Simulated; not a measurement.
# SrBi2O6, PBE: a self-consistent calculation at fixed positions

Program: an electronic-structure code (development build), plane waves with its own PAW datasets. The cell is strained, with displaced atoms. It was generated, and needn't be a real material.

## Input

Lengths are in Å, energies in eV and positions fractional. Keys for the starting density, mixing and convergence are left out.

```yaml
crystal:
  lattice:
    - [2.813605, 4.931902, 0.000687]
    - [-2.685083, 4.8577, 0.008048]
    - [-0.007095, 0.004861, 5.14351]
  atoms:
    - { symbol: Sr, position: [0.00145, 0.000557, 0.992959] }
    - { symbol: Bi, position: [0.341844, 0.325778, 0.506066] }
    - { symbol: Bi, position: [0.670712, 0.666571, 0.507468] }
    - { symbol: O, position: [0.624563, 0.371166, 0.278006] }
    - { symbol: O, position: [0.994243, 0.631087, 0.278022] }
    - { symbol: O, position: [0.372245, 0.005642, 0.266071] }
    - { symbol: O, position: [0.002586, 0.371316, 0.721917] }
    - { symbol: O, position: [0.358792, 0.645635, 0.728267] }
    - { symbol: O, position: [0.629741, 0.99929, 0.732552] }
kpoints:
  mp_grid: { grid: [4, 4, 4], shift: [0.0, 0.0, 0.5] }
magnetization:
  spin_polarized: false
scf:
  occupations: { method: fermi_dirac, width: 0.0202 }
  lower_state_search: "off"
hamiltonian:
  pseudopotentials: { kind: paw }
  xc: pbe
basis:
  ecutwfc: 420
```

## Result

- Free energy: -31738.9526 eV per cell, -3526.5503 eV per atom (its zero depends on the PAW datasets)
- Energy extrapolated to zero smearing: -31738.9526 eV per cell
- Valence electrons: 76
- k-points at the start of the run: 32
- Spin: not polarised

Electrons near each atom are the smooth valence density's integral over a sphere (radii in Å: Sr 1.40, Bi 1.40, O 0.95). The spheres may overlap, only waves up to 11 Å⁻¹ are summed, and the values aren't ionic charges.

| Atom | Electrons |
|---|---|
| Sr 1 | 8.08 |
| Bi 2 | 13.15 |
| Bi 3 | 13.15 |
| O 4 | 5.65 |
| O 5 | 5.65 |
| O 6 | 5.64 |
| O 7 | 5.69 |
| O 8 | 5.64 |
| O 9 | 5.69 |

Long-wave Fourier components of the smooth valence density, as its integral over the cell times exp(-iG·r), in electrons:

| h k l | d, Å | Re | Im |
|---|---|---|---|
| 0 0 1 | 5.144 | -20.4 | 1.28 |
| 1 1 0 | 4.894 | -8.72 | 0.23 |
| 1 0 0 | 4.848 | -8.25 | 0.14 |
| 0 1 0 | 4.739 | -7.23 | 0.00 |
| 1 1 1 | 3.549 | 15.4 | -0.19 |
| 1 1 -1 | 3.542 | 14.8 | -0.32 |
| 1 0 -1 | 3.531 | 14.4 | -0.81 |
| 1 0 1 | 3.525 | 15.0 | -0.28 |
| 0 1 1 | 3.491 | 14.5 | 0.47 |
| 0 1 -1 | 3.480 | 15.6 | 0.09 |
| 2 1 0 | 2.839 | 6.47 | -1.30 |
| 1 2 0 | 2.773 | 6.72 | 0.60 |
| 1 -1 0 | 2.749 | 5.86 | -1.14 |
| 0 0 2 | 2.572 | -5.86 | -0.55 |

This state isn't known to be the ground state.
